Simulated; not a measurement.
# CH4, B3LYP: a self-consistent calculation at fixed positions

Program: an electronic-structure code (development build), plane waves with its own PAW datasets. The system is an isolated atom, molecule or cluster in a periodic box.

## Input

Lengths are in Å, energies in eV and positions fractional. Keys for the starting density, mixing and convergence are left out.

```yaml
crystal:
  lattice:
    - [9.372827, 0.0, 0.0]
    - [0.0, 9.345764, 0.0]
    - [0.0, 0.0, 9.36793]
  atoms:
    - { symbol: C, position: [0.511300394, 0.497216065, 0.520219634] }
    - { symbol: H, position: [0.413236812, 0.541873261, 0.564868577] }
    - { symbol: H, position: [0.586763188, 0.585566566, 0.511714914] }
    - { symbol: H, position: [0.490668244, 0.457636737, 0.413452821] }
    - { symbol: H, position: [0.550055767, 0.414433434, 0.586547179] }
kpoints:
  mp_grid: { grid: [1, 1, 1], shift: [0, 0, 0] }
magnetization:
  spin_polarized: false
scf:
  occupations: { method: fermi_dirac }
hamiltonian:
  pseudopotentials: { kind: paw }
  xc: b3lyp
basis:
  ecutwfc: 420
```

## Result

- Free energy: -317.7241 eV per cell, -63.5448 eV per atom (its zero depends on the PAW datasets)
- Valence electrons: 8
- k-points at the start of the run: 1
- Spin: not polarised

Electrons near each atom are the smooth valence density's integral over a sphere (radii in Å: C 1.06, H 0.66). The spheres may overlap, only waves up to 11 Å⁻¹ are summed, and the values aren't ionic charges.

| Atom | Electrons |
|---|---|
| C 1 | 4.64 |
| H 2 | 0.87 |
| H 3 | 0.88 |
| H 4 | 0.88 |
| H 5 | 0.92 |

Long-wave Fourier components of the smooth valence density, as its integral over the cell times exp(-iG·r), in electrons:

| h k l | d, Å | Re | Im |
|---|---|---|---|
| 1 0 0 | 9.373 | -7.28 | 0.51 |
| 0 0 1 | 9.368 | -7.24 | 0.93 |
| 0 1 0 | 9.346 | -7.28 | -0.07 |
| 1 0 1 | 6.626 | 6.54 | -1.29 |
| 1 0 -1 | 6.626 | 6.64 | 0.32 |
| 1 1 0 | 6.618 | 6.66 | -0.27 |
| 1 -1 0 | 6.618 | 6.64 | -0.54 |
| 0 1 1 | 6.616 | 6.60 | -0.82 |
| 0 1 -1 | 6.616 | 6.60 | 0.81 |
| 1 1 1 | 5.405 | -5.98 | 1.13 |
| 1 1 -1 | 5.405 | -6.05 | -0.47 |
| 1 -1 1 | 5.405 | -6.00 | 1.06 |
| 1 -1 -1 | 5.405 | -6.07 | -0.16 |
| 2 0 0 | 4.686 | 5.51 | -0.84 |

This state isn't known to be the ground state.
